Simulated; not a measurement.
# O8P2H4Rb2, r2SCAN: a self-consistent calculation at fixed positions

Program: an electronic-structure code (development build), plane waves with its own PAW datasets. The cell is strained, with displaced atoms. It was generated, and needn't be a real material.

## Input

Lengths are in Å, energies in eV and positions fractional. Keys for the starting density, mixing and convergence are left out.

```yaml
crystal:
  lattice:
    - [-0.00237, 5.299637, 3.550817]
    - [-0.16885, -5.354282, 3.631344]
    - [5.576496, 0.111561, -3.718751]
  atoms:
    - { symbol: O, position: [0.274678, 0.046023, 0.061645] }
    - { symbol: O, position: [0.989405, 0.22198, 0.944404] }
    - { symbol: O, position: [0.966398, 0.242291, 0.442084] }
    - { symbol: O, position: [0.800807, 0.527364, 0.557325] }
    - { symbol: P, position: [0.999285, 0.998779, 0.997594] }
    - { symbol: P, position: [0.751548, 0.253901, 0.503673] }
    - { symbol: H, position: [0.278463, 0.915289, 0.911851] }
    - { symbol: H, position: [0.002626, 0.363329, 0.086404] }
    - { symbol: H, position: [0.115376, 0.253232, 0.586472] }
    - { symbol: H, position: [0.665032, 0.528012, 0.413828] }
    - { symbol: Rb, position: [0.51589, 0.516207, 0.001454] }
    - { symbol: Rb, position: [0.265026, 0.765081, 0.500515] }
    - { symbol: O, position: [0.972956, 0.031195, 0.229735] }
    - { symbol: O, position: [0.80016, 0.742783, 0.767772] }
    - { symbol: O, position: [0.496733, 0.050216, 0.269387] }
    - { symbol: O, position: [0.781932, 0.226253, 0.731513] }
kpoints:
  mp_grid: { grid: [4, 4, 4], shift: [0.0, 0.0, 0.5] }
magnetization:
  spin_polarized: false
scf:
  occupations: { method: fermi_dirac, width: 0.0536 }
  lower_state_search: "off"
hamiltonian:
  pseudopotentials: { kind: paw }
  xc: r2scan
basis:
  ecutwfc: 500
```

## Result

- Free energy: -12673.8983 eV per cell, -792.1186 eV per atom (its zero depends on the PAW datasets)
- Energy extrapolated to zero smearing: -12673.8938 eV per cell
- Valence electrons: 80
- k-points at the start of the run: 32
- Spin: not polarised

Electrons near each atom are the smooth valence density's integral over a sphere (radii in Å: O 0.95, P 1.39, H 0.66, Rb 1.40). The spheres may overlap, only waves up to 11 Å⁻¹ are summed, and the values aren't ionic charges.

| Atom | Electrons |
|---|---|
| O 1 | 6.04 |
| O 2 | 6.03 |
| O 3 | 6.03 |
| O 4 | 6.06 |
| P 5 | 9.53 |
| P 6 | 9.66 |
| H 7 | 0.81 |
| H 8 | 0.93 |
| H 9 | 0.78 |
| H 10 | 0.79 |
| Rb 11 | 7.47 |
| Rb 12 | 7.47 |
| O 13 | 5.95 |
| O 14 | 6.04 |
| O 15 | 5.99 |
| O 16 | 5.93 |

Long-wave Fourier components of the smooth valence density, as the integral over the cell of the density times exp(-iG·r), in electrons:

| h k l | d, Å | Re | Im |
|---|---|---|---|
| 0 0 1 | 5.484 | 0.01 | -0.12 |
| 0 1 -1 | 5.386 | 11.4 | 9.79 |
| 1 -1 0 | 5.325 | -0.47 | 0.09 |
| 1 0 -1 | 5.252 | 9.63 | -11.3 |
| 1 0 0 | 5.158 | 11.3 | 9.84 |
| 0 1 0 | 5.137 | 9.27 | -11.1 |
| 1 -1 1 | 3.880 | 19.7 | 0.12 |
| 1 -1 -1 | 3.764 | 19.0 | 0.26 |
| 1 1 -1 | 3.588 | 0.21 | -0.04 |
| 0 1 -2 | 3.202 | -13.8 | -2.89 |
| 1 0 -2 | 3.140 | 3.53 | -13.3 |
| 1 -2 1 | 3.112 | 4.98 | -15.0 |
| 1 0 1 | 3.080 | -13.3 | -2.96 |
| 1 1 -2 | 3.069 | 9.90 | -17.7 |

This state isn't known to be the ground state.
